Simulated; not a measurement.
# NaErO2TlSe2Co2, a composed functional: a self-consistent calculation at fixed positions

Program: an electronic-structure code (development build), plane waves with its own PAW datasets. The cell is a stack of two films. It was generated, and needn't be a real material.

## Input

Lengths are in Å, energies in eV and positions fractional. Keys for the starting density, mixing and convergence are left out.

```yaml
crystal:
  lattice:
    - [5.066131, 0.071157, 0.028493]
    - [0.458038, -3.655435, -0.005224]
    - [0.056854, 0.022143, 9.855537]
  atoms:
    - { symbol: Na, position: [0.603932, 0.284504, 0.288943] }
    - { symbol: Er, position: [0.154163, 0.021035, 0.12246] }
    - { symbol: O, position: [0.92235, 0.631314, 0.214526] }
    - { symbol: O, position: [0.381297, 0.404604, 0.041431] }
    - { symbol: Tl, position: [0.146101, 0.366299, 0.889583] }
    - { symbol: Se, position: [0.147844, 0.364936, 0.463578] }
    - { symbol: Se, position: [0.646195, 0.870637, 0.711945] }
    - { symbol: Co, position: [0.14872, 0.865854, 0.589092] }
    - { symbol: Co, position: [0.63671, 0.371176, 0.593784] }
kpoints:
  mp_grid: { grid: [4, 5, 2], shift: [0.5, 0.0, 0.5] }
magnetization:
  spin_polarized: false
scf:
  occupations: { method: gaussian, width: 0.0299 }
  lower_state_search: standard
hamiltonian:
  pseudopotentials: { kind: paw }
  xc: { exchange: r2scan, correlation: pbe }
basis:
  ecutwfc: 500
```

## Result

- Free energy: -47393.0624 eV per cell, -5265.8958 eV per atom (its zero depends on the PAW datasets)
- Energy extrapolated to zero smearing: -47393.0553 eV per cell
- Valence electrons: 122
- k-points at the start of the run: 20
- Spin: not polarised

Electrons near each atom are the smooth valence density's integral over a sphere (radii in Å: Na 1.40, Er 1.40, O 0.95, Tl 1.40, Se 1.40, Co 1.39). The spheres may overlap, only waves up to 11 Å⁻¹ are summed, and the values aren't ionic charges.

| Atom | Electrons |
|---|---|
| Na 1 | 8.31 |
| Er 2 | 20.20 |
| O 3 | 5.61 |
| O 4 | 5.79 |
| Tl 5 | 11.57 |
| Se 6 | 15.24 |
| Se 7 | 15.28 |
| Co 8 | 16.62 |
| Co 9 | 16.73 |

Long-wave Fourier components of the smooth valence density, as its integral over the cell times exp(-iG·r), in electrons:

| h k l | d, Å | Re | Im |
|---|---|---|---|
| 0 0 1 | 9.855 | -17.0 | 6.90 |
| 1 0 0 | 5.035 | 10.3 | -20.2 |
| 0 0 2 | 4.928 | 7.76 | -37.6 |
| 1 0 1 | 4.506 | -6.79 | -23.2 |
| 1 0 -1 | 4.463 | 16.8 | -0.17 |
| 0 1 0 | 3.662 | 1.20 | -14.4 |
| 1 0 2 | 3.543 | 10.5 | -27.8 |
| 1 0 -2 | 3.501 | 13.0 | -28.9 |
| 0 1 -1 | 3.437 | 20.2 | -1.03 |
| 0 1 1 | 3.428 | -3.05 | 0.85 |
| 0 0 3 | 3.285 | -6.41 | 10.6 |
| 1 1 0 | 3.130 | 4.68 | -2.05 |
| 1 1 1 | 2.987 | -12.1 | -9.36 |
| 1 1 -1 | 2.980 | -7.47 | -0.74 |

This state isn't known to be the ground state.
